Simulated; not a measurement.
# Tl4Tm4, PBE: a self-consistent calculation at fixed positions

Program: an electronic-structure code (development build), plane waves with its own PAW datasets. The cell is disordered. It was generated, and needn't be a real material.

## Input

Lengths are in Å, energies in eV and positions fractional. Keys for the starting density, mixing and convergence are left out.

```yaml
crystal:
  lattice:
    - [6.148528, 0.373627, 0.027374]
    - [-0.890096, 5.781044, 0.328719]
    - [-0.331366, -0.104932, 6.280064]
  atoms:
    - { symbol: Tl, position: [0.707612, 0.362203, 0.69279] }
    - { symbol: Tl, position: [0.145303, 0.203777, 0.717674] }
    - { symbol: Tl, position: [0.420974, 0.679974, 0.528121] }
    - { symbol: Tl, position: [0.330901, 0.52048, 0.02432] }
    - { symbol: Tm, position: [0.763564, 0.823137, 0.908765] }
    - { symbol: Tm, position: [0.930094, 0.793835, 0.419554] }
    - { symbol: Tm, position: [0.352475, 0.017051, 0.148064] }
    - { symbol: Tm, position: [0.877053, 0.305648, 0.165792] }
kpoints:
  mp_grid: { grid: [3, 3, 3], shift: [0.5, 0.0, 0.0] }
magnetization:
  spin_polarized: false
scf:
  occupations: { method: fermi_dirac }
  lower_state_search: "off"
hamiltonian:
  pseudopotentials: { kind: paw }
  xc: pbe
basis:
  ecutwfc: 420
```

## Result

- Free energy: -97421.9969 eV per cell, -12177.7496 eV per atom (its zero depends on the PAW datasets)
- Energy extrapolated to zero smearing: -97421.2838 eV per cell
- Valence electrons: 144
- k-points at the start of the run: 14
- Spin: not polarised

Electrons near each atom are the smooth valence density's integral over a sphere (radii in Å: Tl 1.40, Tm 1.40). The spheres may overlap, only waves up to 11 Å⁻¹ are summed, and the values aren't ionic charges.

| Atom | Electrons |
|---|---|
| Tl 1 | 11.44 |
| Tl 2 | 11.38 |
| Tl 3 | 11.40 |
| Tl 4 | 11.46 |
| Tm 5 | 20.94 |
| Tm 6 | 20.91 |
| Tm 7 | 20.92 |
| Tm 8 | 20.90 |

Long-wave Fourier components of the smooth valence density, as its integral over the cell times exp(-iG·r), in electrons:

| h k l | d, Å | Re | Im |
|---|---|---|---|
| 0 0 1 | 6.276 | 16.0 | -11.7 |
| 1 0 0 | 6.128 | 11.5 | 14.2 |
| 0 1 0 | 5.828 | 8.62 | 9.11 |
| 1 0 -1 | 4.487 | -1.36 | 8.33 |
| 1 -1 0 | 4.425 | 9.75 | -1.40 |
| 0 1 1 | 4.366 | 3.88 | -24.3 |
| 1 0 1 | 4.289 | -18.6 | -6.33 |
| 0 1 -1 | 4.181 | 9.58 | -4.78 |
| 1 1 0 | 4.046 | -7.96 | -11.7 |
| 1 -1 -1 | 3.734 | 6.05 | -13.6 |
| 1 -1 1 | 3.510 | -17.7 | 38.8 |
| 1 1 1 | 3.401 | -24.8 | -9.78 |
| 1 1 -1 | 3.400 | -7.55 | -8.38 |
| 0 0 2 | 3.138 | 4.44 | -13.5 |

This state isn't known to be the ground state.
